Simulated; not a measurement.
# K2OsCl6, r2SCAN: a self-consistent calculation at fixed positions

Program: an electronic-structure code (development build), plane waves with its own PAW datasets. The cell is a known structure type with other elements put in, at an estimated volume. It was generated, and needn't be a real material.

## Input

Lengths are in Å, energies in eV and positions fractional. Keys for the starting density, mixing and convergence are left out.

```yaml
crystal:
  lattice:
    - [0.0, 5.045257, 5.045257]
    - [5.045257, 0.0, 5.045257]
    - [5.045257, 5.045257, 0.0]
  atoms:
    - { symbol: K, position: [0.25, 0.25, 0.25] }
    - { symbol: K, position: [0.75, 0.75, 0.75] }
    - { symbol: Os, position: [0.0, 0.0, 0.0] }
    - { symbol: Cl, position: [0.756, 0.244, 0.244] }
    - { symbol: Cl, position: [0.244, 0.756, 0.244] }
    - { symbol: Cl, position: [0.244, 0.756, 0.756] }
    - { symbol: Cl, position: [0.756, 0.244, 0.756] }
    - { symbol: Cl, position: [0.244, 0.244, 0.756] }
    - { symbol: Cl, position: [0.756, 0.756, 0.244] }
kpoints:
  mp_grid: { grid: [3, 3, 3], shift: [0.0, 0.0, 0.0] }
magnetization:
  spin_polarized: false
scf:
  occupations: { method: fermi_dirac }
  lower_state_search: "off"
hamiltonian:
  pseudopotentials: { kind: paw }
  xc: r2scan
basis:
  ecutwfc: 500
```

## Result

- Free energy: -20995.4148 eV per cell, -2332.8239 eV per atom (its zero depends on the PAW datasets)
- Energy extrapolated to zero smearing: -20995.2604 eV per cell
- Valence electrons: 76
- k-points at the start of the run: 4
- Spin: not polarised

Electrons near each atom are the smooth valence density's integral over a sphere (radii in Å: K 1.40, Os 1.40, Cl 1.28). The spheres may overlap, only waves up to 11 Å⁻¹ are summed, and the values aren't ionic charges.

| Atom | Electrons |
|---|---|
| K 1 | 7.77 |
| K 2 | 7.77 |
| Os 3 | 14.44 |
| Cl 4 | 6.18 |
| Cl 5 | 6.18 |
| Cl 6 | 6.18 |
| Cl 7 | 6.18 |
| Cl 8 | 6.18 |
| Cl 9 | 6.18 |

Long-wave Fourier components of the smooth valence density, as its integral over the cell times exp(-iG·r), in electrons:

| h k l | d, Å | Re | Im |
|---|---|---|---|
| 0 0 1 | 5.826 | 14.7 | 0.00 |
| 0 1 0 | 5.826 | 14.7 | 0.00 |
| 1 0 0 | 5.826 | 14.7 | 0.00 |
| 1 1 1 | 5.826 | 14.7 | 0.00 |
| 0 1 1 | 5.045 | 9.84 | 0.00 |
| 1 0 1 | 5.045 | 9.84 | 0.00 |
| 1 1 0 | 5.045 | 9.84 | 0.00 |
| 0 1 -1 | 3.567 | 13.2 | 0.00 |
| 1 0 -1 | 3.567 | 13.2 | 0.00 |
| 1 1 2 | 3.567 | 13.2 | 0.00 |
| 1 -1 0 | 3.567 | 13.2 | 0.00 |
| 1 2 1 | 3.567 | 13.2 | 0.00 |
| 2 1 1 | 3.567 | 13.2 | 0.00 |
| 0 1 2 | 3.042 | 8.79 | 0.00 |

This state isn't known to be the ground state.
